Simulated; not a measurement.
# P2Fe2H, PBE: a self-consistent calculation at fixed positions

Program: an electronic-structure code (development build), plane waves with its own PAW datasets. The cell is a known structure type with other elements put in, then strained and with its atoms displaced. It was generated, and needn't be a real material.

## Input

Lengths are in Å, energies in eV and positions fractional. Keys for the starting density, mixing and convergence are left out.

```yaml
crystal:
  lattice:
    - [-0.005053, 3.462554, 0.094381]
    - [3.357003, -0.005053, -0.089239]
    - [1.791546, 1.60652, -4.440948]
  atoms:
    - { symbol: P, position: [0.368467, 0.339613, 0.31516] }
    - { symbol: P, position: [0.619821, 0.630218, 0.737178] }
    - { symbol: Fe, position: [0.763483, 0.286011, 0.543578] }
    - { symbol: Fe, position: [0.246917, 0.728655, 0.50579] }
    - { symbol: H, position: [0.98953, 0.036714, 0.955576] }
kpoints:
  mp_grid: { grid: [6, 6, 4], shift: [0.5, 0.5, 0.0] }
magnetization:
  spin_polarized: false
scf:
  occupations: { method: fermi_dirac }
  lower_state_search: "off"
hamiltonian:
  pseudopotentials: { kind: paw }
  xc: pbe
basis:
  ecutwfc: 420
```

## Result

- Free energy: -10482.6291 eV per cell, -2096.5258 eV per atom (its zero depends on the PAW datasets)
- Energy extrapolated to zero smearing: -10482.5894 eV per cell
- Valence electrons: 43
- k-points at the start of the run: 72
- Spin: not polarised

Electrons near each atom are the smooth valence density's integral over a sphere (radii in Å: P 1.39, Fe 1.40, H 0.66). The spheres may overlap, only waves up to 11 Å⁻¹ are summed, and the values aren't ionic charges.

| Atom | Electrons |
|---|---|
| P 1 | 6.80 |
| P 2 | 7.11 |
| Fe 3 | 18.01 |
| Fe 4 | 18.04 |
| H 5 | 0.47 |

Long-wave Fourier components of the smooth valence density, as its integral over the cell times exp(-iG·r), in electrons:

| h k l | d, Å | Re | Im |
|---|---|---|---|
| 0 0 1 | 4.434 | -27.5 | 4.62 |
| 1 0 0 | 3.284 | -1.10 | -0.11 |
| 0 1 1 | 3.193 | 5.13 | -1.23 |
| 1 0 1 | 3.164 | -5.38 | 1.23 |
| 0 1 0 | 3.084 | -5.88 | -0.16 |
| 1 -1 0 | 2.409 | -17.4 | -0.24 |
| 1 1 1 | 2.407 | -15.8 | 4.40 |
| 1 0 -1 | 2.310 | 3.25 | 0.39 |
| 0 1 2 | 2.277 | -5.36 | 2.52 |
| 0 0 2 | 2.217 | 16.5 | -4.92 |
| 1 0 2 | 2.189 | 6.54 | -1.87 |
| 1 -1 -1 | 2.187 | 17.6 | 2.98 |
| 0 1 -1 | 2.162 | 2.64 | 0.24 |
| 1 1 0 | 2.115 | 17.5 | -1.48 |

This state isn't known to be the ground state.
